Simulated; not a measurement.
# Rb2La2Zn2In6, PBE: a self-consistent calculation at fixed positions

Program: an electronic-structure code (development build), plane waves with its own PAW datasets. The cell is a known structure type with other elements put in, then strained and with its atoms displaced. It was generated, and needn't be a real material.

## Input

Lengths are in Å, energies in eV and positions fractional. Keys for the starting density, mixing and convergence are left out.

```yaml
crystal:
  lattice:
    - [4.30723, -0.049094, -0.017465]
    - [2.24355, -8.091828, 0.053539]
    - [0.046529, 0.090561, -11.840678]
  atoms:
    - { symbol: Rb, position: [0.818625, 0.522674, 0.742705] }
    - { symbol: Rb, position: [0.27167, 0.472674, 0.251157] }
    - { symbol: La, position: [0.008782, 0.974637, 0.995565] }
    - { symbol: La, position: [0.962872, 0.023768, 0.521987] }
    - { symbol: Zn, position: [0.422575, 0.072858, 0.738192] }
    - { symbol: Zn, position: [0.569269, 0.915705, 0.236643] }
    - { symbol: In, position: [0.388143, 0.247567, 0.946087] }
    - { symbol: In, position: [0.645821, 0.750092, 0.436511] }
    - { symbol: In, position: [0.578129, 0.74228, 0.0621] }
    - { symbol: In, position: [0.436382, 0.267164, 0.564202] }
    - { symbol: In, position: [0.07148, 0.878393, 0.759846] }
    - { symbol: In, position: [0.898401, 0.1287, 0.239442] }
kpoints:
  mp_grid: { grid: [4, 3, 2], shift: [0.5, 0.5, 0.0] }
magnetization:
  spin_polarized: false
scf:
  occupations: { method: fermi_dirac }
  lower_state_search: "off"
hamiltonian:
  pseudopotentials: { kind: paw }
  xc: pbe
basis:
  ecutwfc: 420
```

## Result

- Free energy: -59256.5357 eV per cell, -4938.0446 eV per atom (its zero depends on the PAW datasets)
- Energy extrapolated to zero smearing: -59256.3505 eV per cell
- Valence electrons: 142
- k-points at the start of the run: 12
- Spin: not polarised

Electrons near each atom are the smooth valence density's integral over a sphere (radii in Å: Rb 1.40, La 1.40, Zn 1.40, In 1.40). The spheres may overlap, only waves up to 11 Å⁻¹ are summed, and the values aren't ionic charges.

| Atom | Electrons |
|---|---|
| Rb 1 | 7.46 |
| Rb 2 | 7.47 |
| La 3 | 8.38 |
| La 4 | 8.35 |
| Zn 5 | 11.27 |
| Zn 6 | 11.26 |
| In 7 | 11.39 |
| In 8 | 11.40 |
| In 9 | 11.55 |
| In 10 | 11.58 |
| In 11 | 11.60 |
| In 12 | 11.47 |

Long-wave Fourier components of the smooth valence density, as its integral over the cell times exp(-iG·r), in electrons:

| h k l | d, Å | Re | Im |
|---|---|---|---|
| 0 0 1 | 11.839 | 1.69 | 1.15 |
| 0 1 0 | 8.065 | 38.1 | 0.29 |
| 0 1 -1 | 6.714 | -6.77 | 1.19 |
| 0 1 1 | 6.618 | 11.4 | 5.08 |
| 0 0 2 | 5.920 | -9.34 | -6.75 |
| 0 1 -2 | 4.808 | -4.06 | 2.05 |
| 0 1 2 | 4.737 | -10.1 | -3.31 |
| 1 1 0 | 4.184 | -12.6 | 4.12 |
| 1 0 0 | 4.137 | -17.7 | 3.94 |
| 0 2 0 | 4.032 | -4.70 | 2.01 |
| 1 1 1 | 3.950 | -4.92 | -4.74 |
| 0 0 3 | 3.946 | -0.65 | 2.24 |
| 1 1 -1 | 3.940 | 7.10 | -2.99 |
| 1 0 1 | 3.920 | 15.0 | -1.43 |

This state isn't known to be the ground state.
